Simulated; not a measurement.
# Na2Ti2S4, PBE +U: a self-consistent calculation at fixed positions

Program: an electronic-structure code (development build), plane waves with its own PAW datasets. The cell is a known structure type with other elements put in, at an estimated volume. It was generated, and needn't be a real material.

## Input

Lengths are in Å, energies in eV and positions fractional. Keys for the starting density, mixing and convergence are left out.

```yaml
crystal:
  lattice:
    - [3.63068185, 6.28852254, 0.0]
    - [-1.81534092, 3.14426127, 0.0]
    - [0.0, -2.09617081, 6.63676944]
  atoms:
    - { symbol: Na, position: [0.25, 0.5, 0.5] }
    - { symbol: Na, position: [0.75, 0.5, 0.5] }
    - { symbol: Ti, position: [0.0, 0.0, 0.0], spin: 1.0 }
    - { symbol: Ti, position: [0.5, 0.0, 0.0], spin: -1.0 }
    - { symbol: S, position: [0.1331, 0.2662, 0.7986] }
    - { symbol: S, position: [0.6331, 0.2662, 0.7986] }
    - { symbol: S, position: [0.3669, 0.7338, 0.2014] }
    - { symbol: S, position: [0.8669, 0.7338, 0.2014] }
kpoints:
  mp_grid: { grid: [3, 6, 3], shift: [0.5, 0.5, 0.5] }
magnetization:
  spin_polarized: true
scf:
  occupations: { method: fermi_dirac }
hamiltonian:
  pseudopotentials: { kind: paw }
  xc: pbe
  hubbard:
    projectors: all-electron-ortho-atomic
    sites: [{ species: Ti, l: d, u_eff: 5.97 }]
    double_counting: amf
basis:
  ecutwfc: 420
```

## Result

- Free energy: -11594.0439 eV per cell, -1449.2555 eV per atom (its zero depends on the PAW datasets)
- Energy extrapolated to zero smearing: -11594.0439 eV per cell
- Valence electrons: 66
- k-points at the start of the run: 27
- Spin: collinear
- Total spin moment of the cell: about 0.0 μB

Electrons near each atom are the smooth valence density's integral over a sphere (radii in Å: Na 1.40, Ti 1.40, S 1.32). The spheres may overlap, only waves up to 11 Å⁻¹ are summed, and the values aren't ionic charges. The spin moments are the program's own, from other spheres that don't overlap.

| Atom | Electrons | Spin moment, μB |
|---|---|---|
| Na 1 | 8.28 | 0.00 |
| Na 2 | 8.28 | 0.00 |
| Ti 3 | 10.95 | 0.59 |
| Ti 4 | 10.95 | -0.59 |
| S 5 | 5.47 | 0.03 |
| S 6 | 5.47 | -0.03 |
| S 7 | 5.47 | -0.03 |
| S 8 | 5.47 | 0.03 |

Long-wave Fourier components of the smooth valence density, as its integral over the cell times exp(-iG·r), in electrons:

| h k l | d, Å | Re | Im |
|---|---|---|---|
| 0 0 1 | 6.637 | 10.8 | 0.00 |
| 0 0 2 | 3.318 | 19.0 | 0.00 |
| 2 0 0 | 3.106 | 0.38 | 0.00 |
| 0 1 0 | 3.106 | 0.28 | 0.00 |
| 2 1 -1 | 3.106 | 0.40 | 0.00 |
| 2 0 -1 | 2.998 | 17.4 | 0.00 |
| 0 1 -1 | 2.998 | 17.3 | 0.00 |
| 2 1 0 | 2.998 | 17.4 | 0.00 |
| 2 0 1 | 2.658 | 33.5 | 0.00 |
| 0 1 1 | 2.658 | 33.4 | 0.00 |
| 2 1 -2 | 2.658 | 33.7 | 0.00 |
| 0 1 -2 | 2.468 | -3.45 | 0.00 |
| 2 1 1 | 2.468 | -3.33 | 0.00 |
| 2 0 -2 | 2.468 | -3.31 | 0.00 |

This state isn't known to be the ground state.
